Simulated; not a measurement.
# Bi4I4, r2SCAN: a self-consistent calculation at fixed positions

Program: an electronic-structure code (development build), plane waves with its own PAW datasets. The cell is a known structure type with other elements put in, at an estimated volume. It was generated, and needn't be a real material.

## Input

Lengths are in Å, energies in eV and positions fractional. Keys for the starting density, mixing and convergence are left out.

```yaml
crystal:
  lattice:
    - [6.179679, 0.0, 0.0]
    - [0.0, 5.038541, 0.0]
    - [0.0, 0.0, 9.368448]
  atoms:
    - { symbol: Bi, position: [0.25, 0.5, 0.18132] }
    - { symbol: Bi, position: [0.75, 0.5, 0.81868] }
    - { symbol: I, position: [0.25, 0.0, 0.41838] }
    - { symbol: I, position: [0.75, 0.0, 0.58162] }
    - { symbol: Bi, position: [0.25, 0.0, 0.75927] }
    - { symbol: Bi, position: [0.75, 0.0, 0.24073] }
    - { symbol: I, position: [0.0, 0.5, 0.5] }
    - { symbol: I, position: [0.5, 0.5, 0.5] }
kpoints:
  mp_grid: { grid: [3, 4, 2], shift: [0.0, 0.5, 0.0] }
magnetization:
  spin_polarized: false
scf:
  occupations: { method: fermi_dirac }
  lower_state_search: "off"
hamiltonian:
  pseudopotentials: { kind: paw }
  xc: r2scan
basis:
  ecutwfc: 500
```

## Result

- Free energy: -79747.1260 eV per cell, -9968.3907 eV per atom (its zero depends on the PAW datasets)
- Energy extrapolated to zero smearing: -79746.9891 eV per cell
- Valence electrons: 128
- k-points at the start of the run: 8
- Spin: not polarised

Electrons near each atom are the smooth valence density's integral over a sphere (radii in Å: Bi 1.40, I 1.40). The spheres may overlap, only waves up to 11 Å⁻¹ are summed, and the values aren't ionic charges.

| Atom | Electrons |
|---|---|
| Bi 1 | 12.61 |
| Bi 2 | 12.61 |
| I 3 | 15.13 |
| I 4 | 15.13 |
| Bi 5 | 12.64 |
| Bi 6 | 12.64 |
| I 7 | 15.16 |
| I 8 | 15.16 |

Long-wave Fourier components of the smooth valence density, as the integral over the cell of the density times exp(-iG·r), in electrons:

| h k l | d, Å | Re | Im |
|---|---|---|---|
| 0 0 1 | 9.368 | -46.4 | 0.00 |
| 1 0 1 | 5.159 | -11.4 | 0.00 |
| 1 0 -1 | 5.159 | 11.4 | 0.00 |
| 0 1 0 | 5.038 | -0.04 | 0.00 |
| 0 0 2 | 4.684 | 3.87 | 0.00 |
| 0 1 1 | 4.438 | -4.35 | 0.00 |
| 0 1 -1 | 4.438 | -4.35 | 0.00 |
| 1 0 2 | 3.733 | 8.00 | 0.00 |
| 1 0 -2 | 3.733 | -8.00 | 0.00 |
| 1 1 1 | 3.604 | 24.0 | 0.00 |
| 1 1 -1 | 3.604 | -24.0 | 0.00 |
| 1 -1 1 | 3.604 | 24.0 | 0.00 |
| 1 -1 -1 | 3.604 | -24.0 | 0.00 |
| 0 1 2 | 3.431 | -16.9 | 0.00 |

This state isn't known to be the ground state.
